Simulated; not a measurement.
# Se8P2Ga6, a composed functional: a self-consistent calculation at fixed positions

Program: an electronic-structure code (development build), plane waves with its own PAW datasets. The cell is a known structure type with other elements put in, then strained and with its atoms displaced. It was generated, and needn't be a real material.

## Input

Lengths are in Å, energies in eV and positions fractional. Keys for the starting density, mixing and convergence are left out.

```yaml
crystal:
  lattice:
    - [7.944176, -0.00629, 0.006651]
    - [-0.005447, 6.81024, 0.028027]
    - [0.005519, 0.026852, 6.546468]
  atoms:
    - { symbol: Se, position: [0.498748, 0.679307, 0.662516] }
    - { symbol: Se, position: [0.002451, 0.317087, 0.145434] }
    - { symbol: P, position: [0.50168, 0.685412, 0.001771] }
    - { symbol: P, position: [0.996308, 0.31889, 0.508844] }
    - { symbol: Se, position: [0.503633, 0.348463, 0.131434] }
    - { symbol: Se, position: [0.997807, 0.643819, 0.621778] }
    - { symbol: Ga, position: [0.259088, 0.168185, 0.98753] }
    - { symbol: Ga, position: [0.245566, 0.817272, 0.483957] }
    - { symbol: Ga, position: [0.752435, 0.179618, 0.987877] }
    - { symbol: Ga, position: [0.759645, 0.818925, 0.498081] }
    - { symbol: Se, position: [0.23857, 0.176712, 0.613532] }
    - { symbol: Se, position: [0.253839, 0.839211, 0.119327] }
    - { symbol: Se, position: [0.767021, 0.167655, 0.616876] }
    - { symbol: Se, position: [0.748043, 0.837827, 0.11177] }
    - { symbol: Ga, position: [0.505231, 0.356437, 0.506029] }
    - { symbol: Ga, position: [0.008144, 0.657868, 0.002514] }
kpoints:
  mp_grid: { grid: [3, 3, 3], shift: [0.5, 0.5, 0.0] }
magnetization:
  spin_polarized: false
scf:
  occupations: { method: methfessel_paxton, width: 0.1283 }
  lower_state_search: "off"
hamiltonian:
  pseudopotentials: { kind: paw }
  xc: { exchange: rpw86, correlation: lda }
basis:
  ecutwfc: 420
```

## Result

- Free energy: -68977.6885 eV per cell, -4311.1055 eV per atom (its zero depends on the PAW datasets)
- Energy extrapolated to zero smearing: -68977.6858 eV per cell
- Valence electrons: 216
- k-points at the start of the run: 14
- Spin: not polarised

Electrons near each atom are the smooth valence density's integral over a sphere (radii in Å: Se 1.40, P 1.39, Ga 1.40). The spheres may overlap, only waves up to 11 Å⁻¹ are summed, and the values aren't ionic charges.

| Atom | Electrons |
|---|---|
| Se 1 | 15.32 |
| Se 2 | 15.21 |
| P 3 | 4.76 |
| P 4 | 4.89 |
| Se 5 | 15.21 |
| Se 6 | 15.28 |
| Ga 7 | 12.18 |
| Ga 8 | 12.16 |
| Ga 9 | 12.20 |
| Ga 10 | 12.16 |
| Se 11 | 15.24 |
| Se 12 | 15.28 |
| Se 13 | 15.30 |
| Se 14 | 15.21 |
| Ga 15 | 12.15 |
| Ga 16 | 12.14 |

Long-wave Fourier components of the smooth valence density, as its integral over the cell times exp(-iG·r), in electrons:

| h k l | d, Å | Re | Im |
|---|---|---|---|
| 1 0 0 | 7.944 | 2.68 | 0.07 |
| 0 1 0 | 6.810 | 3.02 | -0.34 |
| 0 0 1 | 6.546 | 0.62 | 1.15 |
| 1 -1 0 | 5.174 | 0.79 | -7.71 |
| 1 1 0 | 5.166 | 2.33 | 7.36 |
| 1 0 1 | 5.056 | 6.47 | -1.78 |
| 1 0 -1 | 5.048 | 9.70 | 1.12 |
| 0 1 1 | 4.739 | 2.06 | -11.1 |
| 0 1 -1 | 4.700 | 4.65 | -7.89 |
| 1 1 1 | 4.070 | -5.01 | -2.81 |
| 1 -1 -1 | 4.070 | -3.93 | -0.75 |
| 1 -1 1 | 4.049 | -10.8 | -0.16 |
| 1 1 -1 | 4.041 | -7.37 | 1.78 |
| 2 0 0 | 3.972 | -14.5 | 1.25 |

This state isn't known to be the ground state.
